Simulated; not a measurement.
# ErV2O8K3, r2SCAN: a self-consistent calculation at fixed positions

Program: an electronic-structure code (development build), plane waves with its own PAW datasets. The cell is strained, with displaced atoms. It was generated, and needn't be a real material.

## Input

Lengths are in Å, energies in eV and positions fractional. Keys for the starting density, mixing and convergence are left out.

```yaml
crystal:
  lattice:
    - [6.04257404, -0.00345443, 0.02582601]
    - [-3.02427865, 5.20620994, -0.00023995]
    - [0.03339707, 0.01892351, 7.72348082]
  atoms:
    - { symbol: Er, position: [0.00879682, 0.99187444, 0.50550298] }
    - { symbol: V, position: [0.6750819, 0.34211962, 0.74706013] }
    - { symbol: V, position: [0.35400011, 0.67043073, 0.25312476] }
    - { symbol: O, position: [0.68310954, 0.34112407, 0.95502214] }
    - { symbol: O, position: [0.32872781, 0.66178827, 0.04062408] }
    - { symbol: O, position: [0.34583106, 0.15639595, 0.67451274] }
    - { symbol: O, position: [0.83600859, 0.18753463, 0.66917127] }
    - { symbol: O, position: [0.82912644, 0.65356824, 0.67416887] }
    - { symbol: O, position: [0.16468258, 0.33513878, 0.32334001] }
    - { symbol: O, position: [0.16626835, 0.82262485, 0.32499375] }
    - { symbol: O, position: [0.64291318, 0.81725555, 0.33204118] }
    - { symbol: K, position: [0.67444065, 0.35931221, 0.27688508] }
    - { symbol: K, position: [0.31056617, 0.66582487, 0.70096186] }
    - { symbol: K, position: [0.98362427, 0.99143389, 0.99265795] }
kpoints:
  mp_grid: { grid: [4, 4, 3], shift: [0.5, 0.5, 0.5] }
magnetization:
  spin_polarized: false
scf:
  occupations: { method: cold, width: 0.0328 }
  lower_state_search: standard
hamiltonian:
  pseudopotentials: { kind: paw }
  xc: r2scan
basis:
  ecutwfc: 500
```

## Result

- Free energy: -27122.8563 eV per cell, -1937.3469 eV per atom (its zero depends on the PAW datasets)
- Energy extrapolated to zero smearing: -27122.8548 eV per cell
- Valence electrons: 123
- k-points at the start of the run: 24
- Spin: not polarised

Electrons near each atom are the smooth valence density's integral over a sphere (radii in Å: Er 1.40, V 1.40, O 0.95, K 1.40). The spheres may overlap, only waves up to 11 Å⁻¹ are summed, and the values aren't ionic charges.

| Atom | Electrons |
|---|---|
| Er 1 | 20.04 |
| V 2 | 14.78 |
| V 3 | 14.61 |
| O 4 | 5.78 |
| O 5 | 5.72 |
| O 6 | 5.70 |
| O 7 | 5.72 |
| O 8 | 5.78 |
| O 9 | 5.67 |
| O 10 | 5.68 |
| O 11 | 5.81 |
| K 12 | 7.85 |
| K 13 | 7.84 |
| K 14 | 7.79 |

Long-wave Fourier components of the smooth valence density, as its integral over the cell times exp(-iG·r), in electrons:

| h k l | d, Å | Re | Im |
|---|---|---|---|
| 0 0 1 | 7.723 | -21.5 | 0.92 |
| 1 -1 0 | 5.228 | 6.12 | -2.35 |
| 1 0 0 | 5.223 | 7.95 | 0.36 |
| 0 1 0 | 5.204 | 4.46 | 2.47 |
| 1 0 1 | 4.346 | -32.8 | 5.44 |
| 1 -1 1 | 4.340 | 2.92 | -0.31 |
| 0 1 1 | 4.326 | 1.54 | -0.15 |
| 1 -1 -1 | 4.320 | -34.5 | 3.83 |
| 1 0 -1 | 4.307 | 0.88 | -0.72 |
| 0 1 -1 | 4.306 | -34.2 | -2.67 |
| 0 0 2 | 3.862 | -15.7 | -1.89 |
| 1 0 2 | 3.120 | 25.4 | -1.44 |
| 1 -1 2 | 3.114 | 26.0 | 1.51 |
| 0 1 2 | 3.108 | 27.7 | 0.77 |

This state isn't known to be the ground state.
